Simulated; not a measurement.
# V4P8, a composed functional: a self-consistent calculation at fixed positions

Program: an electronic-structure code (development build), plane waves with its own PAW datasets. The cell is a known structure type with other elements put in, at an estimated volume. It was generated, and needn't be a real material.

## Input

Lengths are in Å, energies in eV and positions fractional. Keys for the starting density, mixing and convergence are left out.

```yaml
crystal:
  lattice:
    - [5.425957, 0.0, 0.0]
    - [0.0, 5.425957, 0.0]
    - [0.0, 0.0, 5.425957]
  atoms:
    - { symbol: V, position: [0.0, 0.0, 0.0] }
    - { symbol: V, position: [0.5, 0.0, 0.5] }
    - { symbol: V, position: [0.5, 0.5, 0.0] }
    - { symbol: V, position: [0.0, 0.5, 0.5] }
    - { symbol: P, position: [0.384, 0.384, 0.384] }
    - { symbol: P, position: [0.116, 0.616, 0.884] }
    - { symbol: P, position: [0.884, 0.116, 0.616] }
    - { symbol: P, position: [0.616, 0.884, 0.116] }
    - { symbol: P, position: [0.616, 0.616, 0.616] }
    - { symbol: P, position: [0.884, 0.384, 0.116] }
    - { symbol: P, position: [0.116, 0.884, 0.384] }
    - { symbol: P, position: [0.384, 0.116, 0.884] }
kpoints:
  mp_grid: { grid: [4, 4, 4], shift: [0.0, 0.0, 0.0] }
magnetization:
  spin_polarized: false
scf:
  occupations: { method: fermi_dirac }
  lower_state_search: "off"
hamiltonian:
  pseudopotentials: { kind: paw }
  xc: { exchange: rpw86, correlation: none }
basis:
  ecutwfc: 420
```

## Result

- Free energy: -17636.1827 eV per cell, -1469.6819 eV per atom (its zero depends on the PAW datasets)
- Energy extrapolated to zero smearing: -17635.9206 eV per cell
- Valence electrons: 92
- k-points at the start of the run: 11
- Spin: not polarised

Electrons near each atom are the smooth valence density's integral over a sphere (radii in Å: V 1.40, P 1.39). The spheres may overlap, only waves up to 11 Å⁻¹ are summed, and the values aren't ionic charges.

| Atom | Electrons |
|---|---|
| V 1 | 13.10 |
| V 2 | 13.10 |
| V 3 | 13.10 |
| V 4 | 13.10 |
| P 5 | 5.19 |
| P 6 | 5.19 |
| P 7 | 5.19 |
| P 8 | 5.19 |
| P 9 | 5.19 |
| P 10 | 5.19 |
| P 11 | 5.19 |
| P 12 | 5.19 |

Long-wave Fourier components of the smooth valence density, as its integral over the cell times exp(-iG·r), in electrons:

| h k l | d, Å | Re | Im |
|---|---|---|---|
| 1 1 1 | 3.133 | 28.0 | 0.00 |
| 1 1 -1 | 3.133 | 28.0 | 0.00 |
| 1 -1 1 | 3.133 | 28.0 | 0.00 |
| 1 -1 -1 | 3.133 | 28.0 | 0.00 |
| 0 0 2 | 2.713 | 32.4 | 0.00 |
| 0 2 0 | 2.713 | 32.4 | 0.00 |
| 2 0 0 | 2.713 | 32.4 | 0.00 |
| 0 2 1 | 2.427 | 5.68 | 0.00 |
| 0 2 -1 | 2.427 | -5.68 | 0.00 |
| 1 0 2 | 2.427 | 5.68 | 0.00 |
| 1 0 -2 | 2.427 | -5.68 | 0.00 |
| 2 1 0 | 2.427 | 5.68 | 0.00 |
| 2 -1 0 | 2.427 | -5.68 | 0.00 |
| 1 1 2 | 2.215 | -2.84 | 0.00 |

This state isn't known to be the ground state.
